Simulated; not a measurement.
# Y3Pd3Cd3, r2SCAN: a self-consistent calculation at fixed positions

Program: an electronic-structure code (development build), plane waves with its own PAW datasets. The cell is a known structure type with other elements put in, then strained and with its atoms displaced. It was generated, and needn't be a real material.

## Input

Lengths are in Å, energies in eV and positions fractional. Keys for the starting density, mixing and convergence are left out.

```yaml
crystal:
  lattice:
    - [3.958659, 6.628465, 0.116349]
    - [-3.604293, 6.423871, 0.0548]
    - [0.031804, 0.051059, 3.98931]
  atoms:
    - { symbol: "Y", position: [0.607827, 0.417346, 0.028419] }
    - { symbol: "Y", position: [0.385854, 0.97375, 0.003846] }
    - { symbol: "Y", position: [0.992506, 0.601988, 0.932683] }
    - { symbol: Pd, position: [0.985197, 0.970681, 0.030204] }
    - { symbol: Pd, position: [0.691041, 0.655651, 0.483004] }
    - { symbol: Pd, position: [0.324092, 0.323968, 0.551794] }
    - { symbol: Cd, position: [0.267111, 0.720804, 0.544453] }
    - { symbol: Cd, position: [0.727478, 0.9925, 0.42776] }
    - { symbol: Cd, position: [0.043147, 0.278684, 0.518496] }
kpoints:
  mp_grid: { grid: [3, 3, 5], shift: [0.5, 0.5, 0.5] }
magnetization:
  spin_polarized: false
scf:
  occupations: { method: fermi_dirac }
  lower_state_search: "off"
hamiltonian:
  pseudopotentials: { kind: paw }
  xc: r2scan
basis:
  ecutwfc: 500
```

## Result

- Free energy: -57345.5345 eV per cell, -6371.7261 eV per atom (its zero depends on the PAW datasets)
- Energy extrapolated to zero smearing: -57345.4558 eV per cell
- Valence electrons: 147
- k-points at the start of the run: 23
- Spin: not polarised

Electrons near each atom are the smooth valence density's integral over a sphere (radii in Å: Y 1.40, Pd 1.40, Cd 1.40). The spheres may overlap, only waves up to 11 Å⁻¹ are summed, and the values aren't ionic charges.

| Atom | Electrons |
|---|---|
| Y 1 | 8.77 |
| Y 2 | 8.79 |
| Y 3 | 8.95 |
| Pd 4 | 17.41 |
| Pd 5 | 17.46 |
| Pd 6 | 17.51 |
| Cd 7 | 18.92 |
| Cd 8 | 18.96 |
| Cd 9 | 19.05 |

Long-wave Fourier components of the smooth valence density, as its integral over the cell times exp(-iG·r), in electrons:

| h k l | d, Å | Re | Im |
|---|---|---|---|
| 1 0 0 | 6.694 | 11.2 | -2.67 |
| 1 1 0 | 6.517 | -0.91 | 3.69 |
| 0 1 0 | 6.388 | 5.01 | 5.19 |
| 0 0 1 | 3.988 | -38.5 | 1.10 |
| 2 1 0 | 3.857 | 3.99 | -13.0 |
| 1 -1 0 | 3.777 | 17.4 | 17.1 |
| 1 2 0 | 3.682 | 12.0 | 32.8 |
| 1 0 1 | 3.466 | 25.2 | 6.81 |
| 1 1 1 | 3.441 | 21.2 | -1.71 |
| 1 0 -1 | 3.387 | -7.96 | 3.30 |
| 0 1 -1 | 3.383 | 12.1 | 15.8 |
| 0 1 1 | 3.382 | 14.7 | -8.24 |
| 1 1 -1 | 3.364 | 16.7 | 3.35 |
| 2 0 0 | 3.347 | -12.2 | -3.76 |

This state isn't known to be the ground state.
